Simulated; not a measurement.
# Zr, a composed functional: a self-consistent calculation at fixed positions

Program: an electronic-structure code (development build), plane waves with its own PAW datasets. The cell is a known structure type with other elements put in, at an estimated volume. It was generated, and needn't be a real material.

## Input

Lengths are in Å, energies in eV and positions fractional. Keys for the starting density, mixing and convergence are left out.

```yaml
crystal:
  lattice:
    - [-1.710546, 1.710546, 1.710546]
    - [1.710546, -1.710546, 1.710546]
    - [1.710546, 1.710546, -1.710546]
  atoms:
    - { symbol: Zr, position: [0.0, 0.0, 0.0] }
kpoints:
  mp_grid: { grid: [5, 5, 5], shift: [0, 0, 0] }
magnetization:
  spin_polarized: false
scf:
  occupations: { method: methfessel_paxton, width: 0.0489 }
hamiltonian:
  pseudopotentials: { kind: paw }
  xc: { exchange: pbesol, correlation: pbesol, exx: { coeff: 0.367 } }
basis:
  ecutwfc: 420
```

## Result

The hybrid ran on the mesh above. Its free energy and density were then corrected to a 7×7×7 mesh, by adding the change that a PBEsol run showed between the two meshes.

- Free energy: -4154.0073 eV per cell, -4154.0073 eV per atom (its zero depends on the PAW datasets)
- Valence electrons: 12
- k-points at the start of the run: 10
- Spin: not polarised

Electrons near each atom are the smooth valence density's integral over a sphere (radii in Å: Zr 1.40). The spheres may overlap, only waves up to 11 Å⁻¹ are summed, and the values aren't ionic charges.

| Atom | Electrons |
|---|---|
| Zr 1 | 10.31 |

Long-wave Fourier components of the smooth valence density, as its integral over the cell times exp(-iG·r), in electrons:

| h k l | d, Å | Re | Im |
|---|---|---|---|
| 0 0 1 | 2.419 | 4.39 | 0.00 |
| 0 1 0 | 2.419 | 4.39 | 0.00 |
| 0 1 -1 | 2.419 | 4.39 | 0.00 |
| 1 0 0 | 2.419 | 4.39 | 0.00 |
| 1 0 -1 | 2.419 | 4.39 | 0.00 |
| 1 -1 0 | 2.419 | 4.39 | 0.00 |
| 1 1 -1 | 1.710 | 2.19 | 0.00 |
| 1 -1 1 | 1.710 | 2.19 | 0.00 |
| 1 -1 -1 | 1.710 | 2.19 | 0.00 |
| 0 2 -1 | 1.397 | 1.03 | 0.00 |
| 1 1 0 | 1.397 | 1.03 | 0.00 |
| 1 1 -2 | 1.397 | 1.03 | 0.00 |
| 2 0 -1 | 1.397 | 1.03 | 0.00 |
| 2 -1 -1 | 1.397 | 1.03 | 0.00 |

A later search on this cell and these settings reached a state 45 meV per atom lower, so the state above isn't the ground state.
